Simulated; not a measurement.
# GaNi, a composed functional: a self-consistent calculation at fixed positions

Program: an electronic-structure code (development build), plane waves with its own PAW datasets. The system is an isolated atom, molecule or cluster in a periodic box.

## Input

Lengths are in Å, energies in eV and positions fractional. Keys for the starting density, mixing and convergence are left out.

```yaml
crystal:
  lattice:
    - [12.979844, 0.0, 0.0]
    - [0.0, 12.480845, 0.0]
    - [0.0, 0.0, 10.634196]
  atoms:
    - { symbol: Ga, position: [0.089591, 0.489383, 0.284393] }
    - { symbol: Ni, position: [0.918163, 0.435302, 0.480252] }
kpoints:
  mp_grid: { grid: [1, 1, 1], shift: [0.0, 0.0, 0.0] }
magnetization:
  spin_polarized: false
scf:
  occupations: { method: fermi_dirac }
  lower_state_search: "off"
hamiltonian:
  pseudopotentials: { kind: paw }
  xc: { exchange: r2scan, correlation: pbe }
basis:
  ecutwfc: 500
```

## Result

- Free energy: -9626.9762 eV per cell, -4813.4881 eV per atom (its zero depends on the PAW datasets)
- Energy extrapolated to zero smearing: -9626.8322 eV per cell
- Valence electrons: 31
- k-points at the start of the run: 1
- Spin: not polarised

Electrons near each atom are the smooth valence density's integral over a sphere (radii in Å: Ga 1.40, Ni 1.38). The spheres may overlap, only waves up to 11 Å⁻¹ are summed, and the values aren't ionic charges.

| Atom | Electrons |
|---|---|
| Ga 1 | 11.45 |
| Ni 2 | 16.91 |

Long-wave Fourier components of the smooth valence density, as its integral over the cell times exp(-iG·r), in electrons:

| h k l | d, Å | Re | Im |
|---|---|---|---|
| 1 0 0 | 12.980 | 26.1 | 2.06 |
| 0 1 0 | 12.481 | -28.8 | -7.85 |
| 0 0 1 | 10.634 | -20.2 | -14.3 |
| 1 1 0 | 8.996 | -21.3 | -8.07 |
| 1 -1 0 | 8.996 | -27.2 | 5.35 |
| 1 0 1 | 8.226 | -22.4 | -18.9 |
| 1 0 -1 | 8.226 | -12.0 | 4.75 |
| 0 1 1 | 8.095 | 16.7 | 20.7 |
| 0 1 -1 | 8.095 | 20.0 | -6.80 |
| 1 1 1 | 6.868 | 16.3 | 23.6 |
| 1 1 -1 | 6.868 | 8.79 | 0.90 |
| 1 -1 1 | 6.868 | 25.4 | 11.8 |
| 1 -1 -1 | 6.868 | 12.3 | -11.1 |
| 2 0 0 | 6.490 | 13.8 | 3.92 |

This state isn't known to be the ground state.
